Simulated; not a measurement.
# Rb2NaCrF6, RPBE +U: a self-consistent calculation at fixed positions

Program: an electronic-structure code (development build), plane waves with its own PAW datasets. The cell is disordered. It was generated, and needn't be a real material.

## Input

Lengths are in Å, energies in eV and positions fractional. Keys for the starting density, mixing and convergence are left out.

```yaml
crystal:
  lattice:
    - [5.935764, -0.857775, 0.08823]
    - [-0.115958, 5.38533, 0.497202]
    - [-0.294272, 1.390606, 5.46861]
  atoms:
    - { symbol: Rb, position: [0.733748, 0.185126, 0.649754] }
    - { symbol: Rb, position: [0.22668, 0.076538, 0.086233] }
    - { symbol: Na, position: [0.285295, 0.511729, 0.519723] }
    - { symbol: Cr, position: [0.86937, 0.467244, 0.071357], spin: 1.5 }
    - { symbol: F, position: [0.739298, 0.947879, 0.213696] }
    - { symbol: F, position: [0.924349, 0.882358, 0.454698] }
    - { symbol: F, position: [0.370434, 0.8065, 0.778442] }
    - { symbol: F, position: [0.494412, 0.546084, 0.936092] }
    - { symbol: F, position: [0.288783, 0.068248, 0.562035] }
    - { symbol: F, position: [0.731008, 0.666552, 0.697487] }
kpoints:
  mp_grid: { grid: [3, 4, 4], shift: [0.0, 0.0, 0.5] }
magnetization:
  spin_polarized: true
scf:
  occupations: { method: methfessel_paxton, width: 0.1579 }
hamiltonian:
  pseudopotentials: { kind: paw }
  xc: rpbe
  hubbard:
    projectors: all-electron-ortho-atomic
    sites: [{ species: Cr, l: d, u_eff: 5.69 }]
basis:
  ecutwfc: 420
```

## Result

- Free energy: -16271.9740 eV per cell, -1627.1974 eV per atom (its zero depends on the PAW datasets)
- Energy extrapolated to zero smearing: -16271.9726 eV per cell
- Valence electrons: 83
- k-points at the start of the run: 24
- Spin: collinear
- Total spin moment of the cell: about 5.0 μB

Electrons near each atom are the smooth valence density's integral over a sphere (radii in Å: Rb 1.40, Na 1.40, Cr 1.40, F 0.96). The spheres may overlap, only waves up to 11 Å⁻¹ are summed, and the values aren't ionic charges. The spin moments are the program's own, from other spheres that don't overlap.

| Atom | Electrons | Spin moment, μB |
|---|---|---|
| Rb 1 | 7.52 | 0.02 |
| Rb 2 | 7.51 | 0.02 |
| Na 3 | 8.18 | 0.01 |
| Cr 4 | 12.87 | 3.81 |
| F 5 | 6.63 | -0.30 |
| F 6 | 6.62 | -0.49 |
| F 7 | 6.65 | 0.40 |
| F 8 | 6.69 | 0.08 |
| F 9 | 6.70 | 0.13 |
| F 10 | 6.69 | -0.25 |

Eigenvalues of the Hubbard occupation matrices (spin up; spin down):

- Cr 4 3d: 0.96 0.98 0.99 0.99 1.00; 0.01 0.01 0.01 0.02 0.03

Long-wave Fourier components of the smooth valence density, as the integral over the cell of the density times exp(-iG·r), in electrons:

| h k l | d, Å | Re | Im |
|---|---|---|---|
| 1 0 0 | 5.918 | -1.17 | 6.13 |
| 0 0 1 | 5.323 | -0.91 | 7.11 |
| 0 1 0 | 5.042 | -1.30 | 6.37 |
| 0 1 1 | 4.465 | -17.7 | -7.10 |
| 1 -1 0 | 4.150 | 4.64 | -1.91 |
| 1 0 -1 | 3.996 | -5.43 | 20.8 |
| 1 0 1 | 3.920 | 3.86 | -5.59 |
| 1 -1 -1 | 3.845 | -6.73 | -3.47 |
| 1 1 0 | 3.587 | -0.98 | -8.47 |
| 1 1 1 | 3.337 | 6.02 | -13.1 |
| 0 1 -1 | 3.176 | -5.46 | 2.76 |
| 2 0 0 | 2.959 | -21.8 | 20.8 |
| 1 -1 1 | 2.898 | -6.67 | -6.03 |
| 0 1 2 | 2.757 | -20.1 | -8.24 |

This state isn't known to be the ground state.
